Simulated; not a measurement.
# Ru3Zr3Tl3, PBE: a self-consistent calculation at fixed positions

Program: an electronic-structure code (development build), plane waves with its own PAW datasets. The cell is a known structure type with other elements put in, then strained and with its atoms displaced. It was generated, and needn't be a real material.

## Input

Lengths are in Å, energies in eV and positions fractional. Keys for the starting density, mixing and convergence are left out.

```yaml
crystal:
  lattice:
    - [3.690739, 6.621148, 0.052795]
    - [-3.38991, 6.447464, 0.14034]
    - [-0.048093, 0.061255, 4.08261]
  atoms:
    - { symbol: Ru, position: [0.259934, 0.707221, 0.995026] }
    - { symbol: Ru, position: [0.696161, 0.007805, 0.896506] }
    - { symbol: Ru, position: [0.957972, 0.273401, 0.971115] }
    - { symbol: Zr, position: [0.617262, 0.398182, 0.527839] }
    - { symbol: Zr, position: [0.470125, 0.955157, 0.515949] }
    - { symbol: Zr, position: [0.989331, 0.595527, 0.437122] }
    - { symbol: Tl, position: [0.011768, 0.027063, 0.499668] }
    - { symbol: Tl, position: [0.312287, 0.346114, 0.910106] }
    - { symbol: Tl, position: [0.709548, 0.641578, 0.997059] }
kpoints:
  mp_grid: { grid: [3, 3, 5], shift: [0.0, 0.5, 0.5] }
magnetization:
  spin_polarized: false
scf:
  occupations: { method: fermi_dirac }
  lower_state_search: "off"
hamiltonian:
  pseudopotentials: { kind: paw }
  xc: pbe
basis:
  ecutwfc: 420
```

## Result

- Free energy: -64514.9663 eV per cell, -7168.3296 eV per atom (its zero depends on the PAW datasets)
- Energy extrapolated to zero smearing: -64514.8307 eV per cell
- Valence electrons: 123
- k-points at the start of the run: 23
- Spin: not polarised

Electrons near each atom are the smooth valence density's integral over a sphere (radii in Å: Ru 1.40, Zr 1.40, Tl 1.40). The spheres may overlap, only waves up to 11 Å⁻¹ are summed, and the values aren't ionic charges.

| Atom | Electrons |
|---|---|
| Ru 1 | 14.95 |
| Ru 2 | 15.17 |
| Ru 3 | 15.35 |
| Zr 4 | 9.95 |
| Zr 5 | 10.05 |
| Zr 6 | 9.95 |
| Tl 7 | 11.60 |
| Tl 8 | 11.72 |
| Tl 9 | 12.00 |

Long-wave Fourier components of the smooth valence density, as its integral over the cell times exp(-iG·r), in electrons:

| h k l | d, Å | Re | Im |
|---|---|---|---|
| 1 1 0 | 6.526 | 2.08 | -0.30 |
| 1 0 0 | 6.348 | 4.89 | 8.14 |
| 0 1 0 | 6.097 | -0.64 | -0.96 |
| 0 0 1 | 4.080 | 18.3 | 14.1 |
| 2 1 0 | 3.788 | 15.4 | -20.0 |
| 1 2 0 | 3.629 | -3.47 | 3.12 |
| 1 -1 0 | 3.537 | -6.96 | 12.8 |
| 1 1 1 | 3.509 | -8.11 | 0.65 |
| 0 1 1 | 3.449 | -1.04 | 5.55 |
| 1 0 -1 | 3.445 | 2.77 | 4.68 |
| 1 0 1 | 3.420 | -3.41 | -7.76 |
| 1 1 -1 | 3.413 | 4.25 | 2.44 |
| 0 1 -1 | 3.336 | -15.3 | -5.46 |
| 2 2 0 | 3.263 | 5.34 | -8.90 |

This state isn't known to be the ground state.
